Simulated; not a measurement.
# YbGe2I2, a composed functional: a self-consistent calculation at fixed positions

Program: an electronic-structure code (development build), plane waves with its own PAW datasets. The cell is a known structure type with other elements put in, then strained and with its atoms displaced. It was generated, and needn't be a real material.

## Input

Lengths are in Å, energies in eV and positions fractional. Keys for the starting density, mixing and convergence are left out.

```yaml
crystal:
  lattice:
    - [-0.004193, 5.019918, -0.016347]
    - [5.038282, -0.004193, 0.00933]
    - [2.506154, 2.526943, -5.836563]
  atoms:
    - { symbol: Yb, position: [0.93222, 0.020576, 0.989755] }
    - { symbol: Ge, position: [0.418458, 0.390469, 0.248774] }
    - { symbol: Ge, position: [0.640572, 0.642599, 0.744855] }
    - { symbol: I, position: [0.817417, 0.252449, 0.495978] }
    - { symbol: I, position: [0.227116, 0.743551, 0.532485] }
kpoints:
  mp_grid: { grid: [2, 2, 2], shift: [0, 0, 0] }
magnetization:
  spin_polarized: false
scf:
  occupations: { method: gaussian, width: 0.046 }
hamiltonian:
  pseudopotentials: { kind: paw }
  xc: { preset: r2scan0, exx: 0.159 }
basis:
  ecutwfc: 500
```

## Result

The hybrid ran on the mesh above. Its free energy and density were then corrected to a 4×4×3 mesh, by adding the change that an r2SCAN run showed between the two meshes.

- Free energy: -37461.0126 eV per cell, -7492.2025 eV per atom (its zero depends on the PAW datasets)
- Valence electrons: 86
- k-points at the start of the run: 8
- Spin: not polarised

Electrons near each atom are the smooth valence density's integral over a sphere (radii in Å: Yb 1.40, Ge 1.40, I 1.40). The spheres may overlap, only waves up to 11 Å⁻¹ are summed, and the values aren't ionic charges.

| Atom | Electrons |
|---|---|
| Yb 1 | 21.94 |
| Ge 2 | 12.65 |
| Ge 3 | 12.72 |
| I 4 | 15.15 |
| I 5 | 15.16 |

Long-wave Fourier components of the smooth valence density, as its integral over the cell times exp(-iG·r), in electrons:

| h k l | d, Å | Re | Im |
|---|---|---|---|
| 0 0 1 | 5.833 | -7.88 | 3.93 |
| 0 1 0 | 4.632 | 2.61 | -0.87 |
| 1 0 1 | 4.622 | -1.51 | 12.9 |
| 0 1 1 | 4.619 | 1.14 | 0.26 |
| 1 0 0 | 4.600 | 7.73 | 10.5 |
| 1 -1 0 | 3.559 | 14.1 | 11.2 |
| 1 1 1 | 3.553 | 14.9 | 5.64 |
| 0 1 -1 | 3.084 | 33.4 | -4.65 |
| 1 0 2 | 3.084 | 30.3 | 6.35 |
| 0 1 2 | 3.073 | 34.8 | -1.57 |
| 1 0 -1 | 3.064 | 20.1 | 3.70 |
| 1 -1 1 | 3.048 | 31.1 | 4.98 |
| 1 1 2 | 3.037 | 32.5 | 1.27 |
| 1 1 0 | 3.032 | 36.7 | 1.94 |

This state isn't known to be the ground state.
